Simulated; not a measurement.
# Mo4Rh12, a composed functional: a self-consistent calculation at fixed positions

Program: an electronic-structure code (development build), plane waves with its own PAW datasets. The cell is a slab in vacuum. It was generated, and needn't be a real material.

## Input

Lengths are in Å, energies in eV and positions fractional. Keys for the starting density, mixing and convergence are left out.

```yaml
crystal:
  lattice:
    - [5.626812, 0.0, 0.0]
    - [-0.038036, 4.302996, 0.0]
    - [0.0, 0.0, 25.45733616]
  atoms:
    - { symbol: Mo, position: [0.55471, 0.211831, 0.36645755] }
    - { symbol: Mo, position: [0.985222, 0.209771, 0.56634767] }
    - { symbol: Mo, position: [0.018168, 0.691226, 0.4369901] }
    - { symbol: Mo, position: [0.479773, 0.772563, 0.61495269] }
    - { symbol: Rh, position: [0.246789, 0.287048, 0.45497445] }
    - { symbol: Rh, position: [0.744238, 0.26944, 0.64994459] }
    - { symbol: Rh, position: [0.74522, 0.768597, 0.33394531] }
    - { symbol: Rh, position: [0.22149, 0.80076, 0.52234392] }
    - { symbol: Rh, position: [0.982044, 0.33802, 0.36228701] }
    - { symbol: Rh, position: [0.469199, 0.22679, 0.56007085] }
    - { symbol: Rh, position: [0.276623, 0.774059, 0.33389197] }
    - { symbol: Rh, position: [0.736155, 0.775075, 0.51690454] }
    - { symbol: Rh, position: [0.67676, 0.137027, 0.4589263] }
    - { symbol: Rh, position: [0.20181, 0.31854, 0.66610804] }
    - { symbol: Rh, position: [0.454063, 0.723748, 0.42640072] }
    - { symbol: Rh, position: [0.011024, 0.790649, 0.62661021] }
kpoints:
  mp_grid: { grid: [3, 4, 1], shift: [0.5, 0.5, 0.0] }
magnetization:
  spin_polarized: false
scf:
  occupations: { method: cold, width: 0.0986 }
  lower_state_search: "off"
hamiltonian:
  pseudopotentials: { kind: paw }
  xc:
    exchange: { pbe: { weight: 1.0, kappa: 0.79, mu: 0.1693 } }
    correlation: pbesol
efield:
  axis: 3
  dipole_correction: true
basis:
  ecutwfc: 420
```

## Result

- Free energy: -96193.6661 eV per cell, -6012.1041 eV per atom (its zero depends on the PAW datasets)
- Energy extrapolated to zero smearing: -96193.6604 eV per cell
- Valence electrons: 260
- k-points at the start of the run: 6
- Spin: not polarised

Electrons near each atom are the smooth valence density's integral over a sphere (radii in Å: Mo 1.40, Rh 1.40). The spheres may overlap, only waves up to 11 Å⁻¹ are summed, and the values aren't ionic charges.

| Atom | Electrons |
|---|---|
| Mo 1 | 12.90 |
| Mo 2 | 12.73 |
| Mo 3 | 13.07 |
| Mo 4 | 12.55 |
| Rh 5 | 16.80 |
| Rh 6 | 16.25 |
| Rh 7 | 16.41 |
| Rh 8 | 16.56 |
| Rh 9 | 16.48 |
| Rh 10 | 16.48 |
| Rh 11 | 16.19 |
| Rh 12 | 16.65 |
| Rh 13 | 16.87 |
| Rh 14 | 16.10 |
| Rh 15 | 16.84 |
| Rh 16 | 16.46 |

Long-wave Fourier components of the smooth valence density, as its integral over the cell times exp(-iG·r), in electrons:

| h k l | d, Å | Re | Im |
|---|---|---|---|
| 0 0 1 | 25.457 | -200 | -8.78 |
| 0 0 2 | 12.729 | 68.5 | 8.90 |
| 0 0 3 | 8.486 | 35.7 | -2.03 |
| 0 0 4 | 6.364 | -52.3 | -1.92 |
| 1 0 0 | 5.627 | -2.48 | -4.67 |
| 1 0 1 | 5.494 | 9.46 | 12.9 |
| 1 0 -1 | 5.494 | 1.09 | -4.53 |
| 1 0 2 | 5.146 | -13.4 | -14.3 |
| 1 0 -2 | 5.146 | -8.03 | 6.69 |
| 0 0 5 | 5.091 | 4.42 | -3.34 |
| 1 0 3 | 4.689 | 9.29 | 9.62 |
| 1 0 -3 | 4.689 | 16.1 | -0.51 |
| 0 1 0 | 4.303 | 7.18 | 5.21 |
| 0 0 6 | 4.243 | 38.7 | 12.9 |

This state isn't known to be the ground state.
